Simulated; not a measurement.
# RbClO4, a composed functional: a self-consistent calculation at fixed positions

Program: an electronic-structure code (development build), plane waves with its own PAW datasets. The cell is a slab in vacuum. It was generated, and needn't be a real material.

## Input

Lengths are in Å, energies in eV and positions fractional. Keys for the starting density, mixing and convergence are left out.

```yaml
crystal:
  lattice:
    - [5.740717, 0.0, 0.0]
    - [0.060297, -5.631764, 0.0]
    - [0.0, 0.0, 19.06428534]
  atoms:
    - { symbol: Rb, position: [0.26624, 0.762754, 0.50049428] }
    - { symbol: Cl, position: [0.732508, 0.253571, 0.50260703] }
    - { symbol: O, position: [0.743955, 0.493473, 0.55414012] }
    - { symbol: O, position: [0.740835, 0.996987, 0.55398398] }
    - { symbol: O, position: [0.012311, 0.250243, 0.45091335] }
    - { symbol: O, position: [0.492684, 0.247578, 0.44585988] }
kpoints:
  mp_grid: { grid: [3, 3, 1], shift: [0.0, 0.0, 0.0] }
magnetization:
  spin_polarized: false
scf:
  occupations: { method: fermi_dirac }
  lower_state_search: "off"
hamiltonian:
  pseudopotentials: { kind: paw }
  xc: { exchange: { pbe: 0.66, b88: 0.34 }, correlation: lyp }
efield:
  axis: 3
  dipole_correction: true
basis:
  ecutwfc: 420
```

## Result

- Free energy: -6617.0112 eV per cell, -1102.8352 eV per atom (its zero depends on the PAW datasets)
- Energy extrapolated to zero smearing: -6617.0060 eV per cell
- Valence electrons: 40
- k-points at the start of the run: 5
- Spin: not polarised

Electrons near each atom are the smooth valence density's integral over a sphere (radii in Å: Rb 1.40, Cl 1.28, O 0.95). The spheres may overlap, only waves up to 11 Å⁻¹ are summed, and the values aren't ionic charges.

| Atom | Electrons |
|---|---|
| Rb 1 | 7.40 |
| Cl 2 | 6.93 |
| O 3 | 5.50 |
| O 4 | 5.44 |
| O 5 | 5.34 |
| O 6 | 5.42 |

Long-wave Fourier components of the smooth valence density, as its integral over the cell times exp(-iG·r), in electrons:

| h k l | d, Å | Re | Im |
|---|---|---|---|
| 0 0 1 | 19.064 | -38.1 | 0.30 |
| 0 0 2 | 9.532 | 32.8 | -0.52 |
| 0 0 3 | 6.355 | -25.1 | 0.61 |
| 1 0 0 | 5.740 | -1.76 | 9.05 |
| 0 1 0 | 5.632 | 0.54 | -9.88 |
| 1 0 1 | 5.497 | -2.31 | -8.39 |
| 1 0 -1 | 5.497 | 5.62 | -8.29 |
| 0 1 1 | 5.401 | -3.95 | 9.17 |
| 0 1 -1 | 5.401 | 2.90 | 9.20 |
| 1 0 2 | 4.918 | 5.93 | 6.49 |
| 1 0 -2 | 4.918 | -8.63 | 6.26 |
| 0 1 2 | 4.849 | 6.79 | -7.20 |
| 0 1 -2 | 4.849 | -5.82 | -7.25 |
| 0 0 4 | 4.766 | 16.3 | -0.56 |

This state isn't known to be the ground state.
